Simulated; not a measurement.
# GeCd2S4Ba, a composed functional: a self-consistent calculation at fixed positions

Program: an electronic-structure code (development build), plane waves with its own PAW datasets. The cell is a known structure type with other elements put in, at an estimated volume. It was generated, and needn't be a real material.

## Input

Lengths are in Å, energies in eV and positions fractional. Keys for the starting density, mixing and convergence are left out.

```yaml
crystal:
  lattice:
    - [-3.525818, 3.525818, 4.139789]
    - [3.525818, -3.525818, 4.139789]
    - [3.525818, 3.525818, -4.139789]
  atoms:
    - { symbol: Ge, position: [0.5, 0.5, 0.0] }
    - { symbol: Cd, position: [0.75, 0.25, 0.5] }
    - { symbol: Cd, position: [0.25, 0.75, 0.5] }
    - { symbol: S, position: [0.5323, 0.5323, 0.3766] }
    - { symbol: S, position: [0.4677, 0.8443, 0.0] }
    - { symbol: S, position: [0.1557, 0.1557, 0.6234] }
    - { symbol: S, position: [0.8443, 0.4677, 0.0] }
    - { symbol: Ba, position: [0.0, 0.0, 0.0] }
kpoints:
  mp_grid: { grid: [4, 4, 4], shift: [0.5, 0.5, 0.5] }
magnetization:
  spin_polarized: false
scf:
  occupations: { method: fermi_dirac }
  lower_state_search: "off"
hamiltonian:
  pseudopotentials: { kind: paw }
  xc: { exchange: r2scan, correlation: pbesol }
basis:
  ecutwfc: 500
```

## Result

- Free energy: -30477.7557 eV per cell, -3809.7195 eV per atom (its zero depends on the PAW datasets)
- Energy extrapolated to zero smearing: -30477.6884 eV per cell
- Valence electrons: 88
- k-points at the start of the run: 11
- Spin: not polarised

Electrons near each atom are the smooth valence density's integral over a sphere (radii in Å: Ge 1.40, Cd 1.40, S 1.32, Ba 1.40). The spheres may overlap, only waves up to 11 Å⁻¹ are summed, and the values aren't ionic charges.

| Atom | Electrons |
|---|---|
| Ge 1 | 13.18 |
| Cd 2 | 18.66 |
| Cd 3 | 18.66 |
| S 4 | 5.38 |
| S 5 | 5.38 |
| S 6 | 5.38 |
| S 7 | 5.38 |
| Ba 8 | 7.30 |

Long-wave Fourier components of the smooth valence density, as its integral over the cell times exp(-iG·r), in electrons:

| h k l | d, Å | Re | Im |
|---|---|---|---|
| 0 1 0 | 5.368 | -9.34 | 0.00 |
| 0 1 -1 | 5.368 | -9.34 | 0.00 |
| 1 0 0 | 5.368 | -9.34 | 0.00 |
| 1 0 -1 | 5.368 | -9.34 | 0.00 |
| 0 0 1 | 4.986 | -13.3 | 0.00 |
| 1 -1 0 | 4.986 | -13.3 | 0.00 |
| 1 1 -1 | 4.140 | -21.5 | 0.00 |
| 1 -1 1 | 3.526 | 34.7 | 0.00 |
| 1 -1 -1 | 3.526 | 34.7 | 0.00 |
| 0 2 -1 | 3.185 | 40.9 | 9.29 |
| 1 1 0 | 3.185 | 40.9 | -9.29 |
| 1 1 -2 | 3.185 | 40.9 | -9.29 |
| 2 0 -1 | 3.185 | 40.9 | 9.29 |
| 0 1 1 | 2.947 | -4.62 | 5.61 |

This state isn't known to be the ground state.
